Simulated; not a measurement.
# HoAu3B2, r2SCAN +U: a self-consistent calculation at fixed positions

Program: an electronic-structure code (development build), plane waves with its own PAW datasets. The cell is a known structure type with other elements put in, then strained and with its atoms displaced. It was generated, and needn't be a real material.

## Input

Lengths are in Å, energies in eV and positions fractional. Keys for the starting density, mixing and convergence are left out.

```yaml
crystal:
  lattice:
    - [5.791115, -0.017711, -0.002572]
    - [-2.910896, 4.981699, 0.069869]
    - [-0.001412, 0.043473, 3.159013]
  atoms:
    - { symbol: Ho, position: [0.015672, 0.020838, 0.984352], spin: 4.0 }
    - { symbol: Au, position: [0.505383, 0.001599, 0.503251] }
    - { symbol: Au, position: [0.506036, 0.513386, 0.506985] }
    - { symbol: Au, position: [0.984163, 0.464169, 0.500326] }
    - { symbol: B, position: [0.331646, 0.666386, 0.953149] }
    - { symbol: B, position: [0.667574, 0.330697, 0.973186] }
kpoints:
  mp_grid: { grid: [4, 4, 6], shift: [0.0, 0.5, 0.0] }
magnetization:
  spin_polarized: true
scf:
  occupations: { method: fermi_dirac, width: 0.1144 }
hamiltonian:
  pseudopotentials: { kind: paw }
  xc: r2scan
  hubbard:
    projectors: all-electron-ortho-atomic
    sites: [{ species: Ho, l: f, u_eff: 5.3 }]
basis:
  ecutwfc: 500
```

## Result

- Free energy: -51134.2502 eV per cell, -8522.3750 eV per atom (its zero depends on the PAW datasets)
- Energy extrapolated to zero smearing: -51134.2043 eV per cell
- Valence electrons: 84
- k-points at the start of the run: 48
- Spin: collinear
- Total spin moment of the cell: about 4.6 μB

Electrons near each atom are the smooth valence density's integral over a sphere (radii in Å: Ho 1.40, Au 1.40, B 1.15). The spheres may overlap, only waves up to 11 Å⁻¹ are summed, and the values aren't ionic charges. The spin moments are the program's own, from other spheres that don't overlap.

| Atom | Electrons | Spin moment, μB |
|---|---|---|
| Ho 1 | 18.75 | 4.29 |
| Au 2 | 18.21 | 0.01 |
| Au 3 | 18.15 | 0.01 |
| Au 4 | 18.20 | 0.01 |
| B 5 | 2.83 | 0.00 |
| B 6 | 2.87 | 0.00 |

Eigenvalues of the Hubbard occupation matrices (spin up; spin down):

- Ho 1 4f: 1.00 1.00 1.00 1.00 1.00 1.00 1.00; 0.00 0.00 0.00 0.00 1.00 1.00 1.00

Long-wave Fourier components of the smooth valence density, as its integral over the cell times exp(-iG·r), in electrons:

| h k l | d, Å | Re | Im |
|---|---|---|---|
| 1 -1 0 | 5.018 | -0.64 | 3.68 |
| 1 0 0 | 4.991 | -0.80 | 0.98 |
| 0 1 0 | 4.971 | -0.35 | -4.64 |
| 0 0 1 | 3.158 | -20.2 | 2.90 |
| 2 -1 0 | 2.896 | 4.08 | -1.29 |
| 1 -2 0 | 2.884 | 3.33 | -3.10 |
| 1 1 0 | 2.869 | 4.27 | -7.43 |
| 0 1 1 | 2.700 | 21.3 | 0.59 |
| 1 -1 -1 | 2.691 | 21.7 | -2.83 |
| 1 0 1 | 2.685 | 21.8 | -2.70 |
| 1 -1 1 | 2.655 | 21.1 | -0.52 |
| 1 0 -1 | 2.653 | 21.1 | -3.21 |
| 0 1 -1 | 2.633 | 20.8 | -0.72 |
| 2 -2 0 | 2.509 | 39.6 | -1.19 |

This state isn't known to be the ground state. An open f shell has many self-consistent states, and a run often ends in a higher one.
